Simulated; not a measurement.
# Fe2O2Cl2, PBE: a self-consistent calculation at fixed positions

Program: an electronic-structure code (development build), plane waves with its own PAW datasets. The cell is strained, with displaced atoms. It was generated, and needn't be a real material.

## Input

Lengths are in Å, energies in eV and positions fractional. Keys for the starting density, mixing and convergence are left out.

```yaml
crystal:
  lattice:
    - [3.964449, -0.052001, -0.045448]
    - [-0.045761, 3.424061, -0.059519]
    - [-0.092714, -0.137977, 7.64667]
  atoms:
    - { symbol: Fe, position: [0.996117, 0.512489, 0.091927], spin: 4, spin_axis: [1.0, 0.0, 0.0] }
    - { symbol: Fe, position: [0.497429, 0.000101, 0.902038], spin: 4, spin_axis: [-0.5, 0.86602, 0.0] }
    - { symbol: O, position: [0.986298, 0.995618, 0.91953] }
    - { symbol: O, position: [0.504855, 0.492329, 0.083131] }
    - { symbol: Cl, position: [0.005264, 0.012098, 0.307216] }
    - { symbol: Cl, position: [0.496739, 0.508753, 0.697242] }
kpoints:
  mp_grid: { grid: [5, 5, 3], shift: [0.5, 0.0, 0.5] }
magnetization:
  noncollinear: true
  spin_orbit: false
scf:
  occupations: { method: cold, width: 0.0197 }
hamiltonian:
  pseudopotentials: { kind: paw }
  xc: pbe
total_charge: -2
basis:
  ecutwfc: 420
```

## Result

- Free energy: -12241.9796 eV per cell, -2040.3299 eV per atom (its zero depends on the PAW datasets)
- Energy extrapolated to zero smearing: -12241.9797 eV per cell
- Valence electrons: 60
- k-points at the start of the run: 38
- Spin: spinor wavefunctions
- Total spin moment of the cell: about (3.4, 6.5, 0.0) μB

Electrons near each atom are the smooth valence density's integral over a sphere (radii in Å: Fe 1.40, O 0.95, Cl 1.28). The spheres may overlap, only waves up to 11 Å⁻¹ are summed, and the values aren't ionic charges. The spin moments are the program's own, under a smooth weight round each atom that overlaps its neighbours', so an atom can show some of a neighbour's spin and they needn't add up to the total.

| Atom | Electrons | Spin moment (x, y, z), μB |
|---|---|---|
| Fe 1 | 15.96 | 1.43, 2.75, 0.00 |
| Fe 2 | 16.01 | 1.38, 2.69, 0.00 |
| O 3 | 5.74 | 0.29, 0.56, 0.00 |
| O 4 | 5.73 | 0.28, 0.55, 0.00 |
| Cl 5 | 6.43 | 0.06, 0.12, 0.00 |
| Cl 6 | 6.46 | 0.07, 0.13, 0.00 |

Long-wave Fourier components of the smooth valence density, as its integral over the cell times exp(-iG·r), in electrons:

| h k l | d, Å | Re | Im |
|---|---|---|---|
| 0 0 1 | 7.641 | 30.7 | 0.44 |
| 1 0 0 | 3.962 | -0.04 | 0.45 |
| 0 0 2 | 3.821 | 7.40 | 0.48 |
| 1 0 -1 | 3.553 | 0.06 | 17.9 |
| 1 0 1 | 3.483 | 0.26 | -16.3 |
| 0 1 0 | 3.421 | 0.05 | 0.77 |
| 0 1 -1 | 3.165 | -0.13 | -9.82 |
| 0 1 1 | 3.082 | -0.40 | 11.2 |
| 1 0 -2 | 2.784 | 0.77 | 9.34 |
| 1 0 2 | 2.718 | 1.22 | -8.47 |
| 1 -1 0 | 2.625 | -7.12 | -1.00 |
| 0 1 -2 | 2.596 | -1.24 | -29.5 |
| 1 1 0 | 2.556 | -7.29 | 0.53 |
| 0 0 3 | 2.547 | 0.37 | -0.46 |

This state isn't known to be the ground state.
